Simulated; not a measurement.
# Si4Mn4Dy4, a composed functional: a self-consistent calculation at fixed positions

Program: an electronic-structure code (development build), plane waves with its own PAW datasets. The cell is a known structure type with other elements put in, then strained and with its atoms displaced. It was generated, and needn't be a real material.

## Input

Lengths are in Å, energies in eV and positions fractional. Keys for the starting density, mixing and convergence are left out.

```yaml
crystal:
  lattice:
    - [7.050704, 0.008243, -0.003467]
    - [0.004795, 4.106434, -0.003891]
    - [-0.003987, -0.00769, 8.102242]
  atoms:
    - { symbol: Si, position: [0.273035, 0.256884, 0.366709] }
    - { symbol: Si, position: [0.225365, 0.737991, 0.868691] }
    - { symbol: Si, position: [0.768958, 0.230736, 0.133888] }
    - { symbol: Si, position: [0.711416, 0.74162, 0.630683] }
    - { symbol: Mn, position: [0.137979, 0.223225, 0.066881] }
    - { symbol: Mn, position: [0.378321, 0.729576, 0.565139] }
    - { symbol: Mn, position: [0.607846, 0.24548, 0.422705] }
    - { symbol: Mn, position: [0.886695, 0.73424, 0.897232] }
    - { symbol: Dy, position: [0.023478, 0.211195, 0.651075] }
    - { symbol: Dy, position: [0.474176, 0.780427, 0.186595] }
    - { symbol: Dy, position: [0.501122, 0.243109, 0.792372] }
    - { symbol: Dy, position: [0.99757, 0.759068, 0.35783] }
kpoints:
  mp_grid: { grid: [3, 5, 3], shift: [0.5, 0.5, 0.0] }
magnetization:
  spin_polarized: false
scf:
  occupations: { method: cold, width: 0.0688 }
  lower_state_search: "off"
hamiltonian:
  pseudopotentials: { kind: paw }
  xc:
    exchange: { pbe: { weight: 1.0, kappa: 0.486, mu: 0.1847 } }
    correlation: { pbe: { weight: 1.0, beta: 0.0542 } }
basis:
  ecutwfc: 420
```

## Result

- Free energy: -60278.5910 eV per cell, -5023.2159 eV per atom (its zero depends on the PAW datasets)
- Energy extrapolated to zero smearing: -60278.5886 eV per cell
- Valence electrons: 156
- k-points at the start of the run: 23
- Spin: not polarised

Electrons near each atom are the smooth valence density's integral over a sphere (radii in Å: Si 1.40, Mn 1.40, Dy 1.40). The spheres may overlap, only waves up to 11 Å⁻¹ are summed, and the values aren't ionic charges.

| Atom | Electrons |
|---|---|
| Si 1 | 3.52 |
| Si 2 | 3.39 |
| Si 3 | 3.17 |
| Si 4 | 3.46 |
| Mn 5 | 14.23 |
| Mn 6 | 14.49 |
| Mn 7 | 14.42 |
| Mn 8 | 14.30 |
| Dy 9 | 18.00 |
| Dy 10 | 17.97 |
| Dy 11 | 17.99 |
| Dy 12 | 17.98 |

Long-wave Fourier components of the smooth valence density, as the integral over the cell of the density times exp(-iG·r), in electrons:

| h k l | d, Å | Re | Im |
|---|---|---|---|
| 0 0 1 | 8.102 | -11.6 | 3.13 |
| 1 0 0 | 7.051 | -1.68 | -7.67 |
| 1 0 -1 | 5.321 | 5.92 | -3.93 |
| 1 0 1 | 5.316 | 1.57 | 1.93 |
| 0 1 0 | 4.106 | 7.67 | 0.19 |
| 0 0 2 | 4.051 | -6.05 | 1.10 |
| 0 1 -1 | 3.666 | -21.7 | 1.57 |
| 0 1 1 | 3.660 | 23.3 | -2.96 |
| 1 1 0 | 3.552 | 1.26 | 1.35 |
| 1 -1 0 | 3.545 | 3.05 | -4.51 |
| 2 0 0 | 3.525 | 51.6 | 0.49 |
| 1 0 -2 | 3.514 | 33.8 | -8.09 |
| 1 0 2 | 3.511 | -11.7 | 2.05 |
| 1 1 -1 | 3.256 | -19.3 | -3.95 |

This state isn't known to be the ground state. Spin polarisation was switched off, and a magnetic state may lie much lower.
